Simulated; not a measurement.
# Ba2YbTaO6, a composed functional: a self-consistent calculation at fixed positions

Program: an electronic-structure code (development build), plane waves with its own PAW datasets. The cell is a slab in vacuum. It was generated, and needn't be a real material.

## Input

Lengths are in Å, energies in eV and positions fractional. Keys for the starting density, mixing and convergence are left out.

```yaml
crystal:
  lattice:
    - [5.918501, 0.0, 0.0]
    - [2.967415, -5.136227, 0.0]
    - [0.0, 0.0, 20.60217782]
  atoms:
    - { symbol: Ba, position: [0.394335, 0.34269, 0.45590582] }
    - { symbol: Ba, position: [0.051645, 0.004158, 0.5817017] }
    - { symbol: Yb, position: [0.709671, 0.737094, 0.53065361] }
    - { symbol: Ta, position: [0.054211, 0.044832, 0.41257774] }
    - { symbol: O, position: [0.349918, 0.850855, 0.46754514] }
    - { symbol: O, position: [0.874522, 0.359459, 0.46299145] }
    - { symbol: O, position: [0.045541, 0.503377, 0.57961549] }
    - { symbol: O, position: [0.519412, 0.026923, 0.58732276] }
    - { symbol: O, position: [0.520462, 0.515017, 0.58742226] }
    - { symbol: O, position: [0.933474, 0.840272, 0.45350998] }
kpoints:
  mp_grid: { grid: [4, 4, 1], shift: [0.5, 0.5, 0.0] }
magnetization:
  spin_polarized: true
scf:
  occupations: { method: gaussian, width: 0.1291 }
hamiltonian:
  pseudopotentials: { kind: paw }
  xc: { exchange: slater, correlation: pbe }
efield:
  axis: 3
  dipole_correction: true
  amplitude: -0.05
basis:
  ecutwfc: 420
```

## Result

- Free energy: -37792.4031 eV per cell, -3779.2403 eV per atom (its zero depends on the PAW datasets)
- Energy extrapolated to zero smearing: -37792.3746 eV per cell
- Valence electrons: 93
- k-points at the start of the run: 8
- Spin: collinear
- Total spin moment of the cell: about 1.2 μB

Electrons near each atom are the smooth valence density's integral over a sphere (radii in Å: Ba 1.40, Yb 1.40, Ta 1.40, O 0.95). The spheres may overlap, only waves up to 11 Å⁻¹ are summed, and the values aren't ionic charges. The spin moments are the program's own, from other spheres that don't overlap.

| Atom | Electrons | Spin moment, μB |
|---|---|---|
| Ba 1 | 7.31 | -0.02 |
| Ba 2 | 7.31 | -0.01 |
| Yb 3 | 22.67 | 0.74 |
| Ta 4 | 11.74 | -0.13 |
| O 5 | 5.61 | 0.01 |
| O 6 | 5.57 | 0.01 |
| O 7 | 5.43 | 0.41 |
| O 8 | 5.51 | 0.34 |
| O 9 | 5.30 | 0.65 |
| O 10 | 5.62 | 0.00 |

Long-wave Fourier components of the smooth valence density, as the integral over the cell of the density times exp(-iG·r), in electrons:

| h k l | d, Å | Re | Im |
|---|---|---|---|
| 0 0 1 | 20.602 | -84.8 | 4.93 |
| 0 0 2 | 10.301 | 63.1 | -8.39 |
| 0 0 3 | 6.867 | -35.3 | 9.19 |
| 0 0 4 | 5.151 | 9.38 | -7.00 |
| 0 1 0 | 5.136 | 7.68 | 16.6 |
| 1 1 0 | 5.132 | -8.15 | -11.4 |
| 1 0 0 | 5.125 | 5.01 | 12.0 |
| 0 1 1 | 4.984 | -11.3 | -21.3 |
| 0 1 -1 | 4.984 | -0.96 | -12.1 |
| 1 1 1 | 4.980 | 8.41 | 2.66 |
| 1 1 -1 | 4.980 | 9.87 | 18.5 |
| 1 0 1 | 4.973 | -8.66 | -18.8 |
| 1 0 -1 | 4.973 | 1.00 | -5.98 |
| 0 1 2 | 4.596 | 11.7 | 24.5 |

This state isn't known to be the ground state.
